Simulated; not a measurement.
# Ni2As4, PBE: a self-consistent calculation at fixed positions

Program: an electronic-structure code (development build), plane waves with its own PAW datasets. The cell is a known structure type with other elements put in, at an estimated volume. It was generated, and needn't be a real material.

## Input

Lengths are in Å, energies in eV and positions fractional. Keys for the starting density, mixing and convergence are left out.

```yaml
crystal:
  lattice:
    - [0.0, 3.27564794, 0.0]
    - [4.51800181, -1.63782397, 0.0]
    - [-0.82283788, 1.63782397, -6.55251113]
  atoms:
    - { symbol: Ni, position: [0.1574, 0.1183, 0.8035], spin: 2, spin_axis: [-0.77591, 0.56183, -0.2869] }
    - { symbol: Ni, position: [0.8426, 0.8817, 0.1965], spin: 2, spin_axis: [0.70147, 0.609, -0.37021] }
    - { symbol: As, position: [0.4059, 0.7034, 0.8916] }
    - { symbol: As, position: [0.5941, 0.2966, 0.1084] }
    - { symbol: As, position: [0.86, 0.248, 0.528] }
    - { symbol: As, position: [0.14, 0.752, 0.472] }
kpoints:
  mp_grid: { grid: [6, 4, 3], shift: [0.0, 0.0, 0.0] }
magnetization:
  noncollinear: true
  spin_orbit: false
scf:
  occupations: { method: fermi_dirac }
hamiltonian:
  pseudopotentials: { kind: paw }
  xc: pbe
basis:
  ecutwfc: 420
```

## Result

- Free energy: -31103.5796 eV per cell, -5183.9299 eV per atom (its zero depends on the PAW datasets)
- Energy extrapolated to zero smearing: -31103.5269 eV per cell
- Valence electrons: 96
- k-points at the start of the run: 38
- Spin: spinor wavefunctions, with every site's spin moment under 0.01 μB

Electrons near each atom are the smooth valence density's integral over a sphere (radii in Å: Ni 1.38, As 1.40). The spheres may overlap, only waves up to 11 Å⁻¹ are summed, and the values aren't ionic charges.

| Atom | Electrons |
|---|---|
| Ni 1 | 17.67 |
| Ni 2 | 17.67 |
| As 3 | 13.96 |
| As 4 | 13.96 |
| As 5 | 14.12 |
| As 6 | 14.12 |

Long-wave Fourier components of the smooth valence density, as the integral over the cell of the density times exp(-iG·r), in electrons:

| h k l | d, Å | Re | Im |
|---|---|---|---|
| 0 0 1 | 6.553 | 5.47 | 0.00 |
| 0 1 0 | 4.483 | 16.4 | 0.00 |
| 0 1 -1 | 3.935 | -7.57 | 0.00 |
| 0 1 1 | 3.502 | 11.1 | 0.00 |
| 0 0 2 | 3.276 | 2.00 | 0.00 |
| 1 0 0 | 3.024 | 11.1 | 0.00 |
| 1 -1 1 | 3.024 | 11.1 | 0.00 |
| 1 0 1 | 2.967 | 5.27 | 0.00 |
| 1 -1 0 | 2.967 | 5.28 | 0.00 |
| 0 1 -2 | 2.818 | -2.69 | 0.00 |
| 1 -1 2 | 2.568 | -41.8 | 0.00 |
| 1 0 -1 | 2.568 | -41.8 | 0.00 |
| 0 1 2 | 2.501 | -27.1 | 0.00 |
| 1 0 2 | 2.466 | 23.6 | 0.00 |

This state isn't known to be the ground state.
